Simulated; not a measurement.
# Cs2SnCl6, r2SCAN with spin-orbit coupling: a self-consistent calculation at fixed positions

Program: an electronic-structure code (development build), plane waves with its own PAW datasets. The cell is strained, with displaced atoms. It was generated, and needn't be a real material.

## Input

Lengths are in Å, energies in eV and positions fractional. Keys for the starting density, mixing and convergence are left out.

```yaml
crystal:
  lattice:
    - [-0.007604, 5.011437, 5.155052]
    - [4.996588, 0.012478, 5.13497]
    - [5.016523, 5.011291, -0.007457]
  atoms:
    - { symbol: Cs, position: [0.258207, 0.231108, 0.25329] }
    - { symbol: Cs, position: [0.733724, 0.771959, 0.772234] }
    - { symbol: Sn, position: [0.040413, 0.017674, 0.999376] }
    - { symbol: Cl, position: [0.722667, 0.254615, 0.253132] }
    - { symbol: Cl, position: [0.24827, 0.781672, 0.225939] }
    - { symbol: Cl, position: [0.263335, 0.765904, 0.769475] }
    - { symbol: Cl, position: [0.779986, 0.236854, 0.77012] }
    - { symbol: Cl, position: [0.238972, 0.227293, 0.75505] }
    - { symbol: Cl, position: [0.729654, 0.801447, 0.2377] }
kpoints:
  mp_grid: { grid: [3, 3, 3], shift: [0.0, 0.0, 0.5] }
magnetization:
  noncollinear: true
  spin_orbit: true
scf:
  occupations: { method: methfessel_paxton, width: 0.1431 }
hamiltonian:
  pseudopotentials: { kind: paw_fr }
  xc: r2scan
basis:
  ecutwfc: 500
```

## Result

- Free energy: -23887.7719 eV per cell, -2654.1969 eV per atom (its zero depends on the PAW datasets)
- Energy extrapolated to zero smearing: -23887.7719 eV per cell
- Valence electrons: 74
- k-points at the start of the run: 14
- Spin: spinor wavefunctions, with every site's spin moment under 0.01 μB

Electrons near each atom are the smooth valence density's integral over a sphere (radii in Å: Cs 1.40, Sn 1.40, Cl 1.28). The spheres may overlap, only waves up to 11 Å⁻¹ are summed, and the values aren't ionic charges.

| Atom | Electrons |
|---|---|
| Cs 1 | 6.70 |
| Cs 2 | 6.70 |
| Sn 3 | 12.62 |
| Cl 4 | 6.23 |
| Cl 5 | 6.38 |
| Cl 6 | 6.28 |
| Cl 7 | 6.26 |
| Cl 8 | 6.44 |
| Cl 9 | 6.22 |

Long-wave Fourier components of the smooth valence density, as the integral over the cell of the density times exp(-iG·r), in electrons:

| h k l | d, Å | Re | Im |
|---|---|---|---|
| 0 0 1 | 5.846 | 15.2 | -0.06 |
| 1 0 0 | 5.846 | 9.52 | -2.85 |
| 1 1 1 | 5.834 | 14.8 | -4.03 |
| 0 1 0 | 5.815 | 17.9 | -1.61 |
| 1 1 0 | 5.149 | 9.59 | -6.11 |
| 0 1 1 | 5.010 | 10.4 | 0.11 |
| 1 0 1 | 5.005 | 10.1 | -0.23 |
| 1 0 -1 | 3.600 | 8.01 | -4.11 |
| 2 1 1 | 3.593 | 6.80 | -5.26 |
| 0 1 -1 | 3.584 | 9.18 | 1.10 |
| 1 2 1 | 3.581 | 8.08 | -4.63 |
| 1 1 2 | 3.545 | 8.34 | -1.49 |
| 1 -1 0 | 3.537 | 7.97 | -0.16 |
| 2 1 0 | 3.095 | 3.89 | -5.11 |

This state isn't known to be the ground state.
